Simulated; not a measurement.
# Zr4Cu2, PBE: a self-consistent calculation at fixed positions

Program: an electronic-structure code (development build), plane waves with its own PAW datasets. The cell is strained, with displaced atoms. It was generated, and needn't be a real material.

## Input

Lengths are in Å, energies in eV and positions fractional. Keys for the starting density, mixing and convergence are left out.

```yaml
crystal:
  lattice:
    - [-0.053633, -0.020617, 3.600215]
    - [5.379232, -3.972469, 1.737891]
    - [3.548288, 4.073472, -1.87805]
  atoms:
    - { symbol: Zr, position: [0.261653, 0.817398, 0.318218] }
    - { symbol: Zr, position: [0.692126, 0.159178, 0.666385] }
    - { symbol: Zr, position: [0.117682, 0.581595, 0.790312] }
    - { symbol: Zr, position: [0.920488, 0.400092, 0.244229] }
    - { symbol: Cu, position: [0.513448, 0.841015, 0.916336] }
    - { symbol: Cu, position: [0.480967, 0.146365, 0.077304] }
kpoints:
  mp_grid: { grid: [6, 3, 4], shift: [0.5, 0.5, 0.5] }
magnetization:
  spin_polarized: false
scf:
  occupations: { method: fermi_dirac }
  lower_state_search: "off"
hamiltonian:
  pseudopotentials: { kind: paw }
  xc: pbe
basis:
  ecutwfc: 420
```

## Result

- Free energy: -29985.3243 eV per cell, -4997.5540 eV per atom (its zero depends on the PAW datasets)
- Energy extrapolated to zero smearing: -29985.1937 eV per cell
- Valence electrons: 86
- k-points at the start of the run: 36
- Spin: not polarised

Electrons near each atom are the smooth valence density's integral over a sphere (radii in Å: Zr 1.40, Cu 1.40). The spheres may overlap, only waves up to 11 Å⁻¹ are summed, and the values aren't ionic charges.

| Atom | Electrons |
|---|---|
| Zr 1 | 9.83 |
| Zr 2 | 9.86 |
| Zr 3 | 9.97 |
| Zr 4 | 9.97 |
| Cu 5 | 18.76 |
| Cu 6 | 18.71 |

Long-wave Fourier components of the smooth valence density, as its integral over the cell times exp(-iG·r), in electrons:

| h k l | d, Å | Re | Im |
|---|---|---|---|
| 0 1 0 | 6.680 | 13.1 | 0.53 |
| 0 0 1 | 5.357 | 24.4 | -0.11 |
| 0 1 1 | 4.355 | 1.87 | 1.91 |
| 0 1 -1 | 4.023 | 19.9 | 1.24 |
| 1 0 -1 | 3.365 | -18.4 | 1.38 |
| 0 2 0 | 3.340 | -12.0 | -1.26 |
| 1 1 -1 | 3.299 | -14.1 | -0.01 |
| 1 1 0 | 3.289 | -15.0 | 1.32 |
| 1 0 0 | 3.272 | -22.4 | -2.20 |
| 0 2 1 | 2.943 | 0.49 | 0.11 |
| 1 -1 -1 | 2.778 | 6.12 | 0.24 |
| 0 2 -1 | 2.736 | -9.31 | -2.20 |
| 1 2 0 | 2.708 | 14.0 | 3.42 |
| 1 -1 0 | 2.680 | -33.0 | 1.38 |

This state isn't known to be the ground state.
